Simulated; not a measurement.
# Ce4N2Cl6Br, RPBE: a self-consistent calculation at fixed positions

Program: an electronic-structure code (development build), plane waves with its own PAW datasets. The cell is a crystal's, with a point defect. It was generated, and needn't be a real material.

## Input

Lengths are in Å, energies in eV and positions fractional. Keys for the starting density, mixing and convergence are left out.

```yaml
crystal:
  lattice:
    - [0.137954, 0.227733, 6.311554]
    - [7.310965, -3.278488, 3.180804]
    - [7.198643, 3.329087, -2.875172]
  atoms:
    - { symbol: Ce, position: [0.161535, 0.917452, 0.26586] }
    - { symbol: Ce, position: [0.809569, 0.089942, 0.716023] }
    - { symbol: Ce, position: [0.331013, 0.276794, 0.909613] }
    - { symbol: Ce, position: [0.672418, 0.734132, 0.079695] }
    - { symbol: "N", position: [0.260289, 0.994496, 0.997985] }
    - { symbol: "N", position: [0.743038, 0.995488, 0.006476] }
    - { symbol: Cl, position: [0.757775, 0.499001, 0.505999] }
    - { symbol: Cl, position: [0.23273, 0.517949, 0.485341] }
    - { symbol: Cl, position: [0.31245, 0.993106, 0.5853] }
    - { symbol: Cl, position: [0.693327, 0.002979, 0.390035] }
    - { symbol: Cl, position: [0.177871, 0.606158, 0.981663] }
    - { symbol: Cl, position: [0.807096, 0.391459, 0.99978] }
    - { symbol: Br, position: [0.33823, 0.667329, 0.760721] }
kpoints:
  mp_grid: { grid: [4, 3, 3], shift: [0.5, 0.5, 0.0] }
magnetization:
  spin_polarized: false
scf:
  occupations: { method: fermi_dirac }
  lower_state_search: "off"
hamiltonian:
  pseudopotentials: { kind: paw }
  xc: rpbe
basis:
  ecutwfc: 420
```

## Result

- Free energy: -36419.8634 eV per cell, -2801.5280 eV per atom (its zero depends on the PAW datasets)
- Energy extrapolated to zero smearing: -36419.3204 eV per cell
- Valence electrons: 107
- k-points at the start of the run: 18
- Spin: not polarised

Electrons near each atom are the smooth valence density's integral over a sphere (radii in Å: Ce 1.40, N 1.02, Cl 1.28, Br 1.40). The spheres may overlap, only waves up to 11 Å⁻¹ are summed, and the values aren't ionic charges.

| Atom | Electrons |
|---|---|
| Ce 1 | 9.28 |
| Ce 2 | 9.23 |
| Ce 3 | 9.30 |
| Ce 4 | 9.34 |
| N 5 | 4.77 |
| N 6 | 4.84 |
| Cl 7 | 6.27 |
| Cl 8 | 6.29 |
| Cl 9 | 6.30 |
| Cl 10 | 6.23 |
| Cl 11 | 6.33 |
| Cl 12 | 6.34 |
| Br 13 | 6.49 |

Long-wave Fourier components of the smooth valence density, as its integral over the cell times exp(-iG·r), in electrons:

| h k l | d, Å | Re | Im |
|---|---|---|---|
| 0 1 1 | 7.250 | 11.1 | -4.24 |
| 0 0 1 | 6.184 | 13.0 | 5.48 |
| 0 1 0 | 6.161 | 10.7 | 5.68 |
| 1 1 0 | 5.866 | 4.59 | 1.69 |
| 1 0 -1 | 5.686 | -5.29 | 3.97 |
| 1 0 0 | 4.804 | -2.38 | -3.37 |
| 1 1 -1 | 4.466 | -0.43 | -4.00 |
| 1 1 1 | 4.073 | -11.3 | 4.24 |
| 0 1 2 | 3.953 | -6.02 | -4.97 |
| 1 -1 -1 | 3.940 | 14.6 | 3.36 |
| 0 2 1 | 3.935 | -5.12 | -1.20 |
| 1 2 1 | 3.915 | -3.17 | -2.47 |
| 1 2 0 | 3.849 | 8.41 | 3.03 |
| 1 0 -2 | 3.757 | -11.4 | 3.47 |

This state isn't known to be the ground state.
